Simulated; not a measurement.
# CH4, a composed functional: a self-consistent calculation at fixed positions

Program: an electronic-structure code (development build), plane waves with its own PAW datasets. The system is an isolated atom, molecule or cluster in a periodic box.

## Input

Lengths are in Å, energies in eV and positions fractional. Keys for the starting density, mixing and convergence are left out.

```yaml
crystal:
  lattice:
    - [13.60551, 0.0, 0.0]
    - [0.0, 13.475135, 0.0]
    - [0.0, 0.0, 13.356296]
  atoms:
    - { symbol: C, position: [0.502912327, 0.504858375, 0.509280104] }
    - { symbol: H, position: [0.564091175, 0.528953695, 0.55595758] }
    - { symbol: H, position: [0.514840505, 0.440126326, 0.476778425] }
    - { symbol: H, position: [0.435908825, 0.514038755, 0.536984188] }
    - { symbol: H, position: [0.508251793, 0.559873674, 0.44404242] }
kpoints:
  mp_grid: { grid: [1, 1, 1], shift: [0.0, 0.0, 0.0] }
magnetization:
  spin_polarized: false
scf:
  occupations: { method: fixed }
  lower_state_search: "off"
hamiltonian:
  pseudopotentials: { kind: paw }
  xc: { exchange: rpw86, correlation: pbe }
basis:
  ecutwfc: 420
```

## Result

- Free energy: -319.7589 eV per cell, -63.9518 eV per atom (its zero depends on the PAW datasets)
- Valence electrons: 8
- k-points at the start of the run: 1
- Spin: not polarised

Electrons near each atom are the smooth valence density's integral over a sphere (radii in Å: C 1.06, H 0.66). The spheres may overlap, only waves up to 11 Å⁻¹ are summed, and the values aren't ionic charges.

| Atom | Electrons |
|---|---|
| C 1 | 4.77 |
| H 2 | 0.87 |
| H 3 | 1.01 |
| H 4 | 1.01 |
| H 5 | 0.82 |

Long-wave Fourier components of the smooth valence density, as its integral over the cell times exp(-iG·r), in electrons:

| h k l | d, Å | Re | Im |
|---|---|---|---|
| 1 0 0 | 13.605 | -7.66 | 0.21 |
| 0 1 0 | 13.475 | -7.65 | 0.38 |
| 0 0 1 | 13.356 | -7.65 | 0.31 |
| 1 1 0 | 9.574 | 7.31 | -0.55 |
| 1 -1 0 | 9.574 | 7.35 | 0.16 |
| 1 0 1 | 9.531 | 7.31 | -0.46 |
| 1 0 -1 | 9.531 | 7.34 | 0.08 |
| 0 1 1 | 9.486 | 7.31 | -0.67 |
| 0 1 -1 | 9.486 | 7.32 | -0.01 |
| 1 1 1 | 7.781 | -6.98 | 0.77 |
| 1 1 -1 | 7.781 | -7.01 | 0.22 |
| 1 -1 1 | 7.781 | -7.01 | 0.15 |
| 1 -1 -1 | 7.781 | -7.04 | -0.44 |
| 2 0 0 | 6.803 | 6.73 | -0.39 |

This state isn't known to be the ground state.
